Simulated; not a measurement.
# CdIr, HSE06: a self-consistent calculation at fixed positions

Program: an electronic-structure code (development build), plane waves with its own PAW datasets. The cell is a known structure type with other elements put in, then strained and with its atoms displaced. It was generated, and needn't be a real material.

## Input

Lengths are in Å, energies in eV and positions fractional. Keys for the starting density, mixing and convergence are left out.

```yaml
crystal:
  lattice:
    - [2.983064, -0.006127, -0.018297]
    - [-0.006127, 3.040594, -0.002828]
    - [-0.021944, -0.003392, 3.551575]
  atoms:
    - { symbol: Cd, position: [0.908386, 0.087516, 0.007477] }
    - { symbol: Ir, position: [0.46848, 0.469957, 0.506238] }
kpoints:
  mp_grid: { grid: [4, 4, 4], shift: [0, 0, 0] }
magnetization:
  spin_polarized: false
scf:
  occupations: { method: gaussian, width: 0.0314 }
hamiltonian:
  pseudopotentials: { kind: paw }
  xc: hse06
basis:
  ecutwfc: 420
```

## Result

The hybrid ran on the mesh above. Its free energy and density were then corrected to a 6×6×5 mesh, by adding the change that a PBE run showed between the two meshes.

- Free energy: -20193.8091 eV per cell, -10096.9045 eV per atom (its zero depends on the PAW datasets)
- Valence electrons: 37
- k-points at the start of the run: 36
- Spin: not polarised

Electrons near each atom are the smooth valence density's integral over a sphere (radii in Å: Cd 1.40, Ir 1.40). The spheres may overlap, only waves up to 11 Å⁻¹ are summed, and the values aren't ionic charges.

| Atom | Electrons |
|---|---|
| Cd 1 | 19.20 |
| Ir 2 | 16.04 |

Long-wave Fourier components of the smooth valence density, as its integral over the cell times exp(-iG·r), in electrons:

| h k l | d, Å | Re | Im |
|---|---|---|---|
| 0 0 1 | 3.551 | 3.30 | -0.24 |
| 0 1 0 | 3.041 | 1.67 | -9.04 |
| 1 0 0 | 2.983 | 1.53 | 5.38 |
| 0 1 -1 | 2.312 | 16.5 | -3.59 |
| 0 1 1 | 2.308 | 16.1 | -5.01 |
| 1 0 -1 | 2.298 | 15.7 | 7.97 |
| 1 0 1 | 2.270 | 16.1 | 6.48 |
| 1 -1 0 | 2.134 | 10.7 | 9.04 |
| 1 1 0 | 2.125 | 15.8 | 2.65 |
| 1 -1 -1 | 1.835 | -1.60 | 7.38 |
| 1 1 -1 | 1.832 | 3.83 | -1.39 |
| 1 -1 1 | 1.823 | -0.88 | 7.35 |
| 1 1 1 | 1.815 | 3.69 | -1.78 |
| 0 0 2 | 1.776 | 12.3 | -1.09 |

This state isn't known to be the ground state.
